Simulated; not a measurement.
# Pd5Ce, PBE: a self-consistent calculation at fixed positions

Program: an electronic-structure code (development build), plane waves with its own PAW datasets. The cell is a known structure type with other elements put in, at an estimated volume. It was generated, and needn't be a real material.

## Input

Lengths are in Å, energies in eV and positions fractional. Keys for the starting density, mixing and convergence are left out.

```yaml
crystal:
  lattice:
    - [2.675722, 4.634482, 0.0]
    - [-2.675722, 4.634482, 0.0]
    - [0.0, 0.0, 4.474009]
  atoms:
    - { symbol: Pd, position: [0.3333, 0.3334, 0.0] }
    - { symbol: Pd, position: [0.6666, 0.6667, 0.0] }
    - { symbol: Pd, position: [0.5, 0.5, 0.5] }
    - { symbol: Pd, position: [0.5, 0.0, 0.5] }
    - { symbol: Pd, position: [0.0, 0.5, 0.5] }
    - { symbol: Ce, position: [0.0, 0.0, 0.0] }
kpoints:
  mp_grid: { grid: [4, 4, 4], shift: [0.0, 0.0, 0.0] }
magnetization:
  spin_polarized: false
scf:
  occupations: { method: fermi_dirac, width: 0.1319 }
  lower_state_search: "off"
hamiltonian:
  pseudopotentials: { kind: paw }
  xc: pbe
basis:
  ecutwfc: 420
```

## Result

- Free energy: -41443.1523 eV per cell, -6907.1920 eV per atom (its zero depends on the PAW datasets)
- Energy extrapolated to zero smearing: -41442.8938 eV per cell
- Valence electrons: 102
- k-points at the start of the run: 21
- Spin: not polarised

Electrons near each atom are the smooth valence density's integral over a sphere (radii in Å: Pd 1.40, Ce 1.40). The spheres may overlap, only waves up to 11 Å⁻¹ are summed, and the values aren't ionic charges.

| Atom | Electrons |
|---|---|
| Pd 1 | 17.35 |
| Pd 2 | 17.35 |
| Pd 3 | 17.37 |
| Pd 4 | 17.37 |
| Pd 5 | 17.37 |
| Ce 6 | 9.21 |

Long-wave Fourier components of the smooth valence density, as the integral over the cell of the density times exp(-iG·r), in electrons:

| h k l | d, Å | Re | Im |
|---|---|---|---|
| 0 1 0 | 4.635 | -22.1 | 0.00 |
| 1 0 0 | 4.635 | -22.1 | 0.00 |
| 1 1 0 | 4.635 | -22.1 | 0.00 |
| 0 0 1 | 4.474 | -7.15 | 0.00 |
| 0 1 1 | 3.219 | 5.07 | 0.00 |
| 0 1 -1 | 3.219 | 5.07 | 0.00 |
| 1 0 1 | 3.219 | 5.07 | 0.00 |
| 1 0 -1 | 3.219 | 5.07 | 0.00 |
| 1 1 1 | 3.219 | 5.08 | 0.00 |
| 1 1 -1 | 3.219 | 5.08 | 0.00 |
| 1 -1 0 | 2.676 | 14.0 | 0.01 |
| 1 2 0 | 2.676 | 14.0 | -0.01 |
| 2 1 0 | 2.676 | 14.0 | 0.01 |
| 0 2 0 | 2.317 | 20.5 | 0.01 |

This state isn't known to be the ground state. Spin polarisation was switched off, and a magnetic state may lie much lower.
